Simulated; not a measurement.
# As4Ti4, RPBE with spin-orbit coupling: a self-consistent calculation at fixed positions

Program: an electronic-structure code (development build), plane waves with its own PAW datasets. The cell is strained, with displaced atoms. It was generated, and needn't be a real material.

## Input

Lengths are in Å, energies in eV and positions fractional. Keys for the starting density, mixing and convergence are left out.

```yaml
crystal:
  lattice:
    - [1.804479, 3.119652, -0.024905]
    - [-1.816822, 3.126778, 0.005634]
    - [-0.102912, -0.037495, 12.110624]
  atoms:
    - { symbol: As, position: [0.020384, 0.048774, 0.015402] }
    - { symbol: As, position: [0.901965, 0.003919, 0.506941] }
    - { symbol: As, position: [0.255796, 0.310543, 0.751689] }
    - { symbol: As, position: [0.733617, 0.563229, 0.237706] }
    - { symbol: Ti, position: [0.341154, 0.293008, 0.136831] }
    - { symbol: Ti, position: [0.644877, 0.68278, 0.624167] }
    - { symbol: Ti, position: [0.327, 0.4248, 0.364215] }
    - { symbol: Ti, position: [0.626397, 0.661028, 0.86334] }
kpoints:
  mp_grid: { grid: [6, 6, 2], shift: [0.0, 0.0, 0.5] }
magnetization:
  noncollinear: true
  spin_orbit: true
scf:
  occupations: { method: fermi_dirac, width: 0.0204 }
hamiltonian:
  pseudopotentials: { kind: paw_fr }
  xc: rpbe
basis:
  ecutwfc: 420
```

## Result

- Free energy: -29468.5097 eV per cell, -3683.5637 eV per atom (its zero depends on the PAW datasets)
- Energy extrapolated to zero smearing: -29468.5047 eV per cell
- Valence electrons: 108
- k-points at the start of the run: 36
- Spin: spinor wavefunctions, with every site's spin moment under 0.01 μB

Electrons near each atom are the smooth valence density's integral over a sphere (radii in Å: As 1.40, Ti 1.40). The spheres may overlap, only waves up to 11 Å⁻¹ are summed, and the values aren't ionic charges.

| Atom | Electrons |
|---|---|
| As 1 | 14.35 |
| As 2 | 14.45 |
| As 3 | 14.53 |
| As 4 | 14.70 |
| Ti 5 | 11.43 |
| Ti 6 | 11.16 |
| Ti 7 | 11.07 |
| Ti 8 | 11.01 |

Long-wave Fourier components of the smooth valence density, as its integral over the cell times exp(-iG·r), in electrons:

| h k l | d, Å | Re | Im |
|---|---|---|---|
| 0 0 1 | 12.109 | 0.51 | -1.32 |
| 0 0 2 | 6.055 | -4.54 | -5.66 |
| 0 0 3 | 4.036 | -4.94 | -0.66 |
| 0 1 0 | 3.138 | -9.10 | -6.51 |
| 1 0 0 | 3.127 | -0.20 | 2.95 |
| 1 1 0 | 3.123 | -4.78 | -5.13 |
| 0 1 1 | 3.046 | -2.99 | 0.70 |
| 1 0 -1 | 3.041 | -1.01 | -5.66 |
| 0 1 -1 | 3.029 | 5.70 | -12.3 |
| 1 1 -1 | 3.029 | -6.80 | -4.98 |
| 0 0 4 | 3.027 | 11.0 | -5.11 |
| 1 1 1 | 3.020 | 3.74 | -18.9 |
| 1 0 1 | 3.015 | 3.31 | -8.42 |
| 0 1 2 | 2.799 | 29.8 | -3.60 |

This state isn't known to be the ground state.
